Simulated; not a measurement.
# AuMg, r2SCAN: a self-consistent calculation at fixed positions

Program: an electronic-structure code (development build), plane waves with its own PAW datasets. The cell is disordered. It was generated, and needn't be a real material.

## Input

Lengths are in Å, energies in eV and positions fractional. Keys for the starting density, mixing and convergence are left out.

```yaml
crystal:
  lattice:
    - [3.043978, 0.593913, 0.430971]
    - [-0.296847, 3.076803, 0.524286]
    - [-0.176367, -0.997176, 3.714058]
  atoms:
    - { symbol: Au, position: [0.269172, 0.226492, 0.99063] }
    - { symbol: Mg, position: [0.814491, 0.851702, 0.462164] }
kpoints:
  mp_grid: { grid: [6, 6, 5], shift: [0.5, 0.5, 0.5] }
magnetization:
  spin_polarized: false
scf:
  occupations: { method: gaussian, width: 0.064 }
  lower_state_search: "off"
hamiltonian:
  pseudopotentials: { kind: paw }
  xc: r2scan
basis:
  ecutwfc: 500
```

## Result

- Free energy: -15090.7948 eV per cell, -7545.3974 eV per atom (its zero depends on the PAW datasets)
- Energy extrapolated to zero smearing: -15090.7939 eV per cell
- Valence electrons: 29
- k-points at the start of the run: 90
- Spin: not polarised

Electrons near each atom are the smooth valence density's integral over a sphere (radii in Å: Au 1.40, Mg 1.40). The spheres may overlap, only waves up to 11 Å⁻¹ are summed, and the values aren't ionic charges.

| Atom | Electrons |
|---|---|
| Au 1 | 17.91 |
| Mg 2 | 9.04 |

Long-wave Fourier components of the smooth valence density, as its integral over the cell times exp(-iG·r), in electrons:

| h k l | d, Å | Re | Im |
|---|---|---|---|
| 0 0 1 | 3.830 | 6.40 | -1.03 |
| 1 0 0 | 3.106 | 1.39 | -5.43 |
| 0 1 0 | 3.100 | 6.11 | -6.20 |
| 0 1 -1 | 2.528 | -4.13 | -13.9 |
| 1 0 1 | 2.474 | -1.66 | -15.9 |
| 1 0 -1 | 2.355 | -5.36 | -13.8 |
| 1 1 0 | 2.340 | -12.0 | 5.17 |
| 0 1 1 | 2.306 | -0.64 | -14.2 |
| 1 -1 0 | 2.072 | 12.9 | -0.61 |
| 1 1 -1 | 2.027 | -5.53 | -5.36 |
| 1 1 1 | 1.968 | -2.86 | -4.72 |
| 0 0 2 | 1.915 | 11.4 | 3.32 |
| 1 -1 1 | 1.901 | 1.30 | -3.87 |
| 1 -1 -1 | 1.753 | -0.09 | -1.75 |

This state isn't known to be the ground state.
